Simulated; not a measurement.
# Pd4Sm3Pb2, PBE: a self-consistent calculation at fixed positions

Program: an electronic-structure code (development build), plane waves with its own PAW datasets. The cell is a crystal's, with a point defect. It was generated, and needn't be a real material.

## Input

Lengths are in Å, energies in eV and positions fractional. Keys for the starting density, mixing and convergence are left out.

```yaml
crystal:
  lattice:
    - [7.964181, -0.064908, 0.012175]
    - [-0.064908, 7.656167, -0.018757]
    - [0.00586, -0.009028, 3.744991]
  atoms:
    - { symbol: Pd, position: [0.339013, 0.870167, 0.028567] }
    - { symbol: Pd, position: [0.127016, 0.379071, 0.00598] }
    - { symbol: Pd, position: [0.626213, 0.136775, 0.008495] }
    - { symbol: Pd, position: [0.86974, 0.618231, 0.971544] }
    - { symbol: Sm, position: [0.171772, 0.649673, 0.478348] }
    - { symbol: Sm, position: [0.300941, 0.158989, 0.507683] }
    - { symbol: Sm, position: [0.664307, 0.82502, 0.486528] }
    - { symbol: Pb, position: [0.995823, 0.998714, 0.00582] }
    - { symbol: Pb, position: [0.500756, 0.526238, 0.965395] }
kpoints:
  mp_grid: { grid: [3, 3, 5], shift: [0.5, 0.5, 0.5] }
magnetization:
  spin_polarized: false
scf:
  occupations: { method: fermi_dirac }
  lower_state_search: "off"
hamiltonian:
  pseudopotentials: { kind: paw }
  xc: pbe
basis:
  ecutwfc: 420
```

## Result

- Free energy: -76428.6340 eV per cell, -8492.0704 eV per atom (its zero depends on the PAW datasets)
- Energy extrapolated to zero smearing: -76427.4257 eV per cell
- Valence electrons: 148
- k-points at the start of the run: 23
- Spin: not polarised

Electrons near each atom are the smooth valence density's integral over a sphere (radii in Å: Pd 1.40, Sm 1.40, Pb 1.40). The spheres may overlap, only waves up to 11 Å⁻¹ are summed, and the values aren't ionic charges.

| Atom | Electrons |
|---|---|
| Pd 1 | 17.37 |
| Pd 2 | 17.32 |
| Pd 3 | 17.10 |
| Pd 4 | 17.21 |
| Sm 5 | 13.82 |
| Sm 6 | 13.75 |
| Sm 7 | 13.72 |
| Pb 8 | 12.06 |
| Pb 9 | 12.07 |

Long-wave Fourier components of the smooth valence density, as its integral over the cell times exp(-iG·r), in electrons:

| h k l | d, Å | Re | Im |
|---|---|---|---|
| 1 0 0 | 7.963 | -2.59 | -15.6 |
| 0 1 0 | 7.655 | 3.88 | 13.6 |
| 1 -1 0 | 5.565 | -6.76 | 0.58 |
| 1 1 0 | 5.474 | -23.2 | 5.87 |
| 2 0 0 | 3.982 | -8.48 | -13.1 |
| 0 2 0 | 3.828 | 3.23 | -13.9 |
| 0 0 1 | 3.745 | 40.6 | -1.41 |
| 2 -1 0 | 3.557 | 10.5 | 8.86 |
| 2 1 0 | 3.509 | -22.8 | -0.79 |
| 1 -2 0 | 3.472 | -8.93 | 1.79 |
| 1 2 0 | 3.428 | 21.1 | 1.00 |
| 1 0 1 | 3.393 | 2.00 | 8.42 |
| 1 0 -1 | 3.385 | 8.91 | 7.54 |
| 0 1 -1 | 3.370 | -6.27 | -2.69 |

This state isn't known to be the ground state.
